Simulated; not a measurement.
# IrCo2Te4, HSE06: a self-consistent calculation at fixed positions

Program: an electronic-structure code (development build), plane waves with its own PAW datasets. The cell is a known structure type with other elements put in, then strained and with its atoms displaced. It was generated, and needn't be a real material.

## Input

Lengths are in Å, energies in eV and positions fractional. Keys for the starting density, mixing and convergence are left out.

```yaml
crystal:
  lattice:
    - [2.138615, 3.517099, 0.017861]
    - [-2.088504, 3.488168, 0.052615]
    - [-0.126063, -2.207052, 12.996765]
  atoms:
    - { symbol: Ir, position: [0.036767, 0.996297, 0.006614] }
    - { symbol: Co, position: [0.350724, 0.508974, 0.276534] }
    - { symbol: Co, position: [0.568098, 0.591428, 0.708933] }
    - { symbol: Te, position: [0.09163, 0.221931, 0.381729] }
    - { symbol: Te, position: [0.841954, 0.88941, 0.600166] }
    - { symbol: Te, position: [0.321046, 0.228308, 0.895196] }
    - { symbol: Te, position: [0.662363, 0.654606, 0.096495] }
kpoints:
  mp_grid: { grid: [3, 3, 1], shift: [0, 0, 0] }
magnetization:
  spin_polarized: false
scf:
  occupations: { method: cold, width: 0.1545 }
hamiltonian:
  pseudopotentials: { kind: paw }
  xc: hse06
basis:
  ecutwfc: 420
```

## Result

The hybrid ran on the mesh above. Its free energy and density were then corrected to a 5×5×2 mesh, by adding the change that a PBE run showed between the two meshes.

- Free energy: -50118.6325 eV per cell, -7159.8046 eV per atom (its zero depends on the PAW datasets)
- Valence electrons: 115
- k-points at the start of the run: 5
- Spin: not polarised

Electrons near each atom are the smooth valence density's integral over a sphere (radii in Å: Ir 1.40, Co 1.39, Te 1.40). The spheres may overlap, only waves up to 11 Å⁻¹ are summed, and the values aren't ionic charges.

| Atom | Electrons |
|---|---|
| Ir 1 | 16.09 |
| Co 2 | 16.10 |
| Co 3 | 16.03 |
| Te 4 | 13.99 |
| Te 5 | 13.97 |
| Te 6 | 14.07 |
| Te 7 | 14.18 |

Long-wave Fourier components of the smooth valence density, as its integral over the cell times exp(-iG·r), in electrons:

| h k l | d, Å | Re | Im |
|---|---|---|---|
| 0 0 1 | 13.017 | 10.4 | -1.72 |
| 0 0 2 | 6.508 | 0.32 | -2.80 |
| 0 0 3 | 4.339 | 33.6 | 2.10 |
| 1 0 0 | 3.624 | -4.44 | -5.43 |
| 0 1 0 | 3.589 | -7.71 | 2.93 |
| 1 0 -1 | 3.583 | 10.7 | 1.37 |
| 0 1 -1 | 3.521 | 10.9 | -10.4 |
| 1 1 -1 | 3.482 | -0.47 | -4.30 |
| 1 1 0 | 3.459 | 7.26 | -8.91 |
| 1 0 1 | 3.407 | -17.8 | -11.8 |
| 0 1 1 | 3.402 | -1.11 | 8.83 |
| 1 0 -2 | 3.306 | -8.72 | -0.80 |
| 1 1 -2 | 3.275 | -6.10 | 7.44 |
| 0 0 4 | 3.254 | -6.87 | -4.52 |

This state isn't known to be the ground state.
